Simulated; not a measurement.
# Tl4Pd2Sr2, PBE: a self-consistent calculation at fixed positions

Program: an electronic-structure code (development build), plane waves with its own PAW datasets. The cell is disordered. It was generated, and needn't be a real material.

## Input

Lengths are in Å, energies in eV and positions fractional. Keys for the starting density, mixing and convergence are left out.

```yaml
crystal:
  lattice:
    - [5.547391, 0.966719, 0.479981]
    - [-0.603743, 6.075501, 0.246921]
    - [0.298776, -0.496631, 6.198495]
  atoms:
    - { symbol: Tl, position: [0.248071, 0.773821, 0.610671] }
    - { symbol: Tl, position: [0.036302, 0.068001, 0.287703] }
    - { symbol: Tl, position: [0.349643, 0.115819, 0.906921] }
    - { symbol: Tl, position: [0.636391, 0.801655, 0.106843] }
    - { symbol: Pd, position: [0.665172, 0.343855, 0.141098] }
    - { symbol: Pd, position: [0.560808, 0.085499, 0.480752] }
    - { symbol: Sr, position: [0.881732, 0.417986, 0.673312] }
    - { symbol: Sr, position: [0.146941, 0.566857, 0.145214] }
kpoints:
  mp_grid: { grid: [3, 3, 3], shift: [0.0, 0.5, 0.5] }
magnetization:
  spin_polarized: false
scf:
  occupations: { method: fermi_dirac }
  lower_state_search: "off"
hamiltonian:
  pseudopotentials: { kind: paw }
  xc: pbe
basis:
  ecutwfc: 420
```

## Result

- Free energy: -66811.0305 eV per cell, -8351.3788 eV per atom (its zero depends on the PAW datasets)
- Energy extrapolated to zero smearing: -66810.9535 eV per cell
- Valence electrons: 108
- k-points at the start of the run: 14
- Spin: not polarised

Electrons near each atom are the smooth valence density's integral over a sphere (radii in Å: Tl 1.40, Pd 1.40, Sr 1.40). The spheres may overlap, only waves up to 11 Å⁻¹ are summed, and the values aren't ionic charges.

| Atom | Electrons |
|---|---|
| Tl 1 | 11.39 |
| Tl 2 | 11.45 |
| Tl 3 | 11.47 |
| Tl 4 | 11.39 |
| Pd 5 | 17.27 |
| Pd 6 | 17.26 |
| Sr 7 | 8.07 |
| Sr 8 | 8.16 |

Long-wave Fourier components of the smooth valence density, as its integral over the cell times exp(-iG·r), in electrons:

| h k l | d, Å | Re | Im |
|---|---|---|---|
| 0 0 1 | 6.173 | 2.13 | -18.1 |
| 0 1 0 | 6.084 | 14.0 | -13.0 |
| 1 0 0 | 5.593 | -15.3 | 4.95 |
| 0 1 -1 | 4.454 | -7.50 | -0.69 |
| 1 0 1 | 4.421 | 12.2 | 4.67 |
| 1 1 0 | 4.298 | 1.18 | -1.58 |
| 0 1 1 | 4.222 | -19.3 | -2.43 |
| 1 -1 0 | 3.958 | -25.6 | -14.0 |
| 1 0 -1 | 3.914 | -16.5 | 3.55 |
| 1 1 1 | 3.623 | 0.37 | -17.8 |
| 1 -1 1 | 3.532 | 21.9 | -13.9 |
| 1 1 -1 | 3.438 | -7.92 | 3.30 |
| 1 -1 -1 | 3.163 | 11.5 | 5.05 |
| 0 0 2 | 3.087 | 4.74 | -21.5 |

This state isn't known to be the ground state.
